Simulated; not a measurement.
# Lu2CaBi2, r2SCAN: a self-consistent calculation at fixed positions

Program: an electronic-structure code (development build), plane waves with its own PAW datasets. The cell is a crystal's, with a point defect. It was generated, and needn't be a real material.

## Input

Lengths are in Å, energies in eV and positions fractional. Keys for the starting density, mixing and convergence are left out.

```yaml
crystal:
  lattice:
    - [4.986859, 0.003495, -0.005106]
    - [-2.490403, 4.323057, -0.003968]
    - [-0.008271, -0.012197, 8.027651]
  atoms:
    - { symbol: Lu, position: [0.987389, 0.013623, 0.011289] }
    - { symbol: Ca, position: [0.313716, 0.660569, 0.651035] }
    - { symbol: Lu, position: [0.647755, 0.332986, 0.388641] }
    - { symbol: Bi, position: [0.347327, 0.674345, 0.233727] }
    - { symbol: Bi, position: [0.666507, 0.348942, 0.738582] }
kpoints:
  mp_grid: { grid: [4, 4, 3], shift: [0.5, 0.5, 0.5] }
magnetization:
  spin_polarized: false
scf:
  occupations: { method: fermi_dirac }
  lower_state_search: "off"
hamiltonian:
  pseudopotentials: { kind: paw }
  xc: r2scan
basis:
  ecutwfc: 500
```

## Result

- Free energy: -56132.9446 eV per cell, -11226.5889 eV per atom (its zero depends on the PAW datasets)
- Energy extrapolated to zero smearing: -56132.8623 eV per cell
- Valence electrons: 90
- k-points at the start of the run: 24
- Spin: not polarised

Electrons near each atom are the smooth valence density's integral over a sphere (radii in Å: Lu 1.40, Ca 1.40, Bi 1.40). The spheres may overlap, only waves up to 11 Å⁻¹ are summed, and the values aren't ionic charges.

| Atom | Electrons |
|---|---|
| Lu 1 | 22.58 |
| Ca 2 | 8.51 |
| Lu 3 | 22.82 |
| Bi 4 | 13.00 |
| Bi 5 | 13.13 |

Long-wave Fourier components of the smooth valence density, as its integral over the cell times exp(-iG·r), in electrons:

| h k l | d, Å | Re | Im |
|---|---|---|---|
| 0 0 1 | 8.028 | 0.56 | -9.37 |
| 0 1 0 | 4.325 | -5.04 | -12.5 |
| 1 0 0 | 4.323 | -6.42 | 11.8 |
| 1 -1 0 | 4.318 | -1.66 | -9.73 |
| 0 0 2 | 4.014 | 0.32 | 6.50 |
| 0 1 -1 | 3.812 | 27.0 | 8.69 |
| 1 0 -1 | 3.811 | 30.8 | -12.8 |
| 1 -1 -1 | 3.803 | 24.5 | 14.1 |
| 0 1 1 | 3.803 | 29.7 | 10.0 |
| 1 -1 1 | 3.802 | 28.8 | 16.0 |
| 1 0 1 | 3.801 | 27.5 | -3.50 |
| 0 1 -2 | 2.946 | 4.99 | 0.57 |
| 1 0 -2 | 2.946 | 42.1 | 13.8 |
| 1 -1 -2 | 2.940 | 2.72 | 3.67 |

This state isn't known to be the ground state.
